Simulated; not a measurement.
# O12Bi2Ag, a composed functional: a self-consistent calculation at fixed positions

Program: an electronic-structure code (development build), plane waves with its own PAW datasets. The cell is a known structure type with other elements put in, at an estimated volume. It was generated, and needn't be a real material.

## Input

Lengths are in Å, energies in eV and positions fractional. Keys for the starting density, mixing and convergence are left out.

```yaml
crystal:
  lattice:
    - [4.950934, 0.0, 0.0]
    - [2.230416, 4.800623, 0.0]
    - [0.158291, 2.175024, 8.191424]
  atoms:
    - { symbol: O, position: [0.323, 0.245, 0.223] }
    - { symbol: O, position: [0.677, 0.755, 0.777] }
    - { symbol: O, position: [0.134, 0.789, 0.286] }
    - { symbol: O, position: [0.866, 0.211, 0.714] }
    - { symbol: O, position: [0.682, 0.764, 0.126] }
    - { symbol: O, position: [0.318, 0.236, 0.874] }
    - { symbol: O, position: [0.771, 0.237, 0.37] }
    - { symbol: O, position: [0.229, 0.763, 0.63] }
    - { symbol: Bi, position: [0.7261, 0.01872, 0.22639] }
    - { symbol: Bi, position: [0.2739, 0.98128, 0.77361] }
    - { symbol: O, position: [0.684, 0.773, 0.427] }
    - { symbol: O, position: [0.316, 0.227, 0.573] }
    - { symbol: O, position: [0.8, 0.25, 0.048] }
    - { symbol: O, position: [0.2, 0.75, 0.952] }
    - { symbol: Ag, position: [0.5, 0.5, 0.5] }
kpoints:
  mp_grid: { grid: [4, 4, 3], shift: [0.5, 0.5, 0.5] }
magnetization:
  spin_polarized: false
scf:
  occupations: { method: fermi_dirac, width: 0.0549 }
  lower_state_search: "off"
hamiltonian:
  pseudopotentials: { kind: paw }
  xc: { exchange: rpbe, correlation: pbe }
basis:
  ecutwfc: 420
```

## Result

- Free energy: -39202.7437 eV per cell, -2613.5162 eV per atom (its zero depends on the PAW datasets)
- Energy extrapolated to zero smearing: -39202.5782 eV per cell
- Valence electrons: 121
- k-points at the start of the run: 24
- Spin: not polarised

Electrons near each atom are the smooth valence density's integral over a sphere (radii in Å: O 0.95, Bi 1.40, Ag 1.40). The spheres may overlap, only waves up to 11 Å⁻¹ are summed, and the values aren't ionic charges.

| Atom | Electrons |
|---|---|
| O 1 | 5.50 |
| O 2 | 5.50 |
| O 3 | 5.54 |
| O 4 | 5.54 |
| O 5 | 5.50 |
| O 6 | 5.50 |
| O 7 | 5.57 |
| O 8 | 5.57 |
| Bi 9 | 14.72 |
| Bi 10 | 14.72 |
| O 11 | 5.57 |
| O 12 | 5.57 |
| O 13 | 5.50 |
| O 14 | 5.50 |
| Ag 15 | 18.34 |

Long-wave Fourier components of the smooth valence density, as its integral over the cell times exp(-iG·r), in electrons:

| h k l | d, Å | Re | Im |
|---|---|---|---|
| 0 0 1 | 8.191 | -13.4 | 0.00 |
| 0 1 0 | 4.640 | 12.2 | 0.00 |
| 0 1 1 | 4.572 | 15.0 | 0.00 |
| 1 0 0 | 4.470 | -19.9 | 0.00 |
| 1 1 0 | 4.261 | 14.4 | 0.00 |
| 0 0 2 | 4.096 | -9.37 | 0.00 |
| 1 0 -1 | 4.089 | -9.29 | 0.00 |
| 1 1 1 | 4.029 | 9.39 | 0.00 |
| 1 0 1 | 3.777 | 37.1 | 0.00 |
| 0 1 -1 | 3.655 | 16.2 | 0.00 |
| 1 1 -1 | 3.572 | -34.6 | 0.00 |
| 0 1 2 | 3.557 | -34.2 | 0.00 |
| 1 1 2 | 3.195 | 17.2 | 0.00 |
| 1 0 -2 | 3.172 | -14.5 | 0.00 |

This state isn't known to be the ground state.
